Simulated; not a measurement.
# Pd2In4Tm2, PBE: a self-consistent calculation at fixed positions

Program: an electronic-structure code (development build), plane waves with its own PAW datasets. The cell is a known structure type with other elements put in, then strained and with its atoms displaced. It was generated, and needn't be a real material.

## Input

Lengths are in Å, energies in eV and positions fractional. Keys for the starting density, mixing and convergence are left out.

```yaml
crystal:
  lattice:
    - [4.660384, -0.095311, -0.034151]
    - [2.439414, -5.518149, 0.059704]
    - [0.051564, 0.101162, -7.282879]
  atoms:
    - { symbol: Pd, position: [0.787549, 0.417685, 0.773793] }
    - { symbol: Pd, position: [0.191458, 0.614478, 0.235179] }
    - { symbol: In, position: [0.369744, 0.242331, 0.973327] }
    - { symbol: In, position: [0.635388, 0.735739, 0.470196] }
    - { symbol: In, position: [0.641792, 0.704703, 0.047388] }
    - { symbol: In, position: [0.355687, 0.292605, 0.551571] }
    - { symbol: Tm, position: [0.044009, 0.860311, 0.775822] }
    - { symbol: Tm, position: [0.882441, 0.193032, 0.254329] }
kpoints:
  mp_grid: { grid: [4, 4, 3], shift: [0.5, 0.5, 0.5] }
magnetization:
  spin_polarized: false
scf:
  occupations: { method: fermi_dirac }
  lower_state_search: "off"
hamiltonian:
  pseudopotentials: { kind: paw }
  xc: pbe
basis:
  ecutwfc: 420
```

## Result

- Free energy: -62164.3145 eV per cell, -7770.5393 eV per atom (its zero depends on the PAW datasets)
- Energy extrapolated to zero smearing: -62163.8836 eV per cell
- Valence electrons: 134
- k-points at the start of the run: 24
- Spin: not polarised

Electrons near each atom are the smooth valence density's integral over a sphere (radii in Å: Pd 1.40, In 1.40, Tm 1.40). The spheres may overlap, only waves up to 11 Å⁻¹ are summed, and the values aren't ionic charges.

| Atom | Electrons |
|---|---|
| Pd 1 | 17.33 |
| Pd 2 | 17.29 |
| In 3 | 11.56 |
| In 4 | 11.47 |
| In 5 | 11.66 |
| In 6 | 11.48 |
| Tm 7 | 20.81 |
| Tm 8 | 20.83 |

Long-wave Fourier components of the smooth valence density, as its integral over the cell times exp(-iG·r), in electrons:

| h k l | d, Å | Re | Im |
|---|---|---|---|
| 0 0 1 | 7.280 | 7.03 | -0.33 |
| 0 1 0 | 5.465 | -12.0 | -0.85 |
| 0 1 -1 | 4.432 | 5.83 | -2.55 |
| 1 1 0 | 4.349 | 15.4 | 0.80 |
| 0 1 1 | 4.312 | -5.83 | 5.19 |
| 1 0 0 | 4.223 | 15.0 | 8.10 |
| 1 1 1 | 3.738 | 3.51 | -3.15 |
| 1 1 -1 | 3.729 | 1.39 | 1.76 |
| 1 0 1 | 3.693 | 0.56 | 1.94 |
| 0 0 2 | 3.640 | -28.9 | 3.83 |
| 1 0 -1 | 3.614 | 5.22 | -1.97 |
| 0 1 -2 | 3.070 | 0.25 | -3.20 |
| 0 1 2 | 2.991 | -0.91 | 5.69 |
| 1 2 0 | 2.928 | 5.57 | 4.15 |

This state isn't known to be the ground state.
